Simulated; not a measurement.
# I2B, LDA: a self-consistent calculation at fixed positions

Program: an electronic-structure code (development build), plane waves with its own PAW datasets. The cell is a known structure type with other elements put in, then strained and with its atoms displaced. It was generated, and needn't be a real material.

## Input

Lengths are in Å, energies in eV and positions fractional. Keys for the starting density, mixing and convergence are left out.

```yaml
crystal:
  lattice:
    - [-0.001889, 3.746172, 3.728268]
    - [3.759458, -0.023519, 3.749898]
    - [3.721344, 3.729688, 0.014595]
  atoms:
    - { symbol: I, position: [0.233987, 0.289772, 0.227901] }
    - { symbol: I, position: [0.786172, 0.749495, 0.766617] }
    - { symbol: B, position: [0.022267, 0.987399, 0.981794] }
kpoints:
  mp_grid: { grid: [4, 4, 4], shift: [0.0, 0.5, 0.0] }
magnetization:
  spin_polarized: false
scf:
  occupations: { method: fermi_dirac, width: 0.0147 }
  lower_state_search: "off"
hamiltonian:
  pseudopotentials: { kind: paw }
  xc: lda
basis:
  ecutwfc: 420
```

## Result

- Free energy: -14856.6661 eV per cell, -4952.2220 eV per atom (its zero depends on the PAW datasets)
- Energy extrapolated to zero smearing: -14856.6631 eV per cell
- Valence electrons: 37
- k-points at the start of the run: 32
- Spin: not polarised

Electrons near each atom are the smooth valence density's integral over a sphere (radii in Å: I 1.40, B 1.15). The spheres may overlap, only waves up to 11 Å⁻¹ are summed, and the values aren't ionic charges.

| Atom | Electrons |
|---|---|
| I 1 | 14.92 |
| I 2 | 14.92 |
| B 3 | 1.85 |

Long-wave Fourier components of the smooth valence density, as its integral over the cell times exp(-iG·r), in electrons:

| h k l | d, Å | Re | Im |
|---|---|---|---|
| 0 1 0 | 4.352 | -1.42 | 0.52 |
| 1 0 0 | 4.318 | 5.98 | -0.52 |
| 1 1 1 | 4.316 | -2.20 | 0.76 |
| 0 0 1 | 4.293 | 4.90 | 0.25 |
| 1 0 1 | 3.749 | -21.2 | 1.01 |
| 0 1 1 | 3.741 | -22.0 | 2.81 |
| 1 1 0 | 3.732 | -21.7 | 4.29 |
| 1 -1 0 | 2.663 | 18.1 | 0.86 |
| 1 2 1 | 2.655 | 18.0 | -5.10 |
| 0 1 -1 | 2.647 | 18.0 | -2.47 |
| 2 1 1 | 2.643 | 17.3 | -4.00 |
| 1 1 2 | 2.634 | 17.7 | -2.48 |
| 1 0 -1 | 2.629 | 18.5 | -1.64 |
| 1 -1 1 | 2.269 | 6.61 | 0.43 |

This state isn't known to be the ground state.
